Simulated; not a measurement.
# F8Sn4, r2SCAN: a self-consistent calculation at fixed positions

Program: an electronic-structure code (development build), plane waves with its own PAW datasets. The cell is strained, with displaced atoms. It was generated, and needn't be a real material.

## Input

Lengths are in Å, energies in eV and positions fractional. Keys for the starting density, mixing and convergence are left out.

```yaml
crystal:
  lattice:
    - [4.963963, -0.030015, 0.025777]
    - [-0.03092, 5.193428, -0.007089]
    - [0.043804, -0.011695, 8.445538]
  atoms:
    - { symbol: F, position: [0.546355, 0.136292, 0.009406] }
    - { symbol: F, position: [0.954478, 0.846156, 0.492093] }
    - { symbol: F, position: [0.053662, 0.317781, 0.004369] }
    - { symbol: F, position: [0.453218, 0.668094, 0.521279] }
    - { symbol: Sn, position: [0.277462, 0.042857, 0.119983] }
    - { symbol: Sn, position: [0.219708, 0.954224, 0.636625] }
    - { symbol: Sn, position: [0.761991, 0.484834, 0.865739] }
    - { symbol: Sn, position: [0.716665, 0.518407, 0.369033] }
    - { symbol: F, position: [0.383186, 0.202881, 0.390494] }
    - { symbol: F, position: [0.120025, 0.833546, 0.890798] }
    - { symbol: F, position: [0.905323, 0.323585, 0.62643] }
    - { symbol: F, position: [0.61961, 0.706917, 0.121767] }
kpoints:
  mp_grid: { grid: [4, 4, 2], shift: [0.5, 0.5, 0.0] }
magnetization:
  spin_polarized: false
scf:
  occupations: { method: fermi_dirac }
  lower_state_search: "off"
hamiltonian:
  pseudopotentials: { kind: paw }
  xc: r2scan
basis:
  ecutwfc: 500
```

## Result

- Free energy: -30634.4027 eV per cell, -2552.8669 eV per atom (its zero depends on the PAW datasets)
- Energy extrapolated to zero smearing: -30634.4027 eV per cell
- Valence electrons: 112
- k-points at the start of the run: 16
- Spin: not polarised

Electrons near each atom are the smooth valence density's integral over a sphere (radii in Å: F 0.96, Sn 1.40). The spheres may overlap, only waves up to 11 Å⁻¹ are summed, and the values aren't ionic charges.

| Atom | Electrons |
|---|---|
| F 1 | 6.94 |
| F 2 | 6.81 |
| F 3 | 6.78 |
| F 4 | 6.80 |
| Sn 5 | 12.96 |
| Sn 6 | 12.31 |
| Sn 7 | 11.96 |
| Sn 8 | 12.08 |
| F 9 | 6.70 |
| F 10 | 6.71 |
| F 11 | 6.69 |
| F 12 | 6.70 |

Long-wave Fourier components of the smooth valence density, as its integral over the cell times exp(-iG·r), in electrons:

| h k l | d, Å | Re | Im |
|---|---|---|---|
| 0 0 1 | 8.445 | 0.92 | 1.10 |
| 0 1 0 | 5.193 | 2.00 | 0.43 |
| 1 0 0 | 4.963 | -0.74 | -1.08 |
| 0 1 -1 | 4.429 | 6.16 | -8.66 |
| 0 1 1 | 4.418 | 1.34 | -9.21 |
| 1 0 1 | 4.299 | 0.81 | 15.8 |
| 1 0 -1 | 4.260 | -1.82 | -16.7 |
| 0 0 2 | 4.223 | 24.2 | -2.42 |
| 1 -1 0 | 3.610 | 2.87 | -36.7 |
| 1 1 0 | 3.567 | -0.43 | -38.6 |
| 1 -1 1 | 3.331 | -8.16 | -13.5 |
| 1 -1 -1 | 3.308 | -8.65 | 13.2 |
| 1 1 1 | 3.292 | -9.16 | 12.9 |
| 0 1 -2 | 3.280 | 2.62 | 24.2 |

This state isn't known to be the ground state.
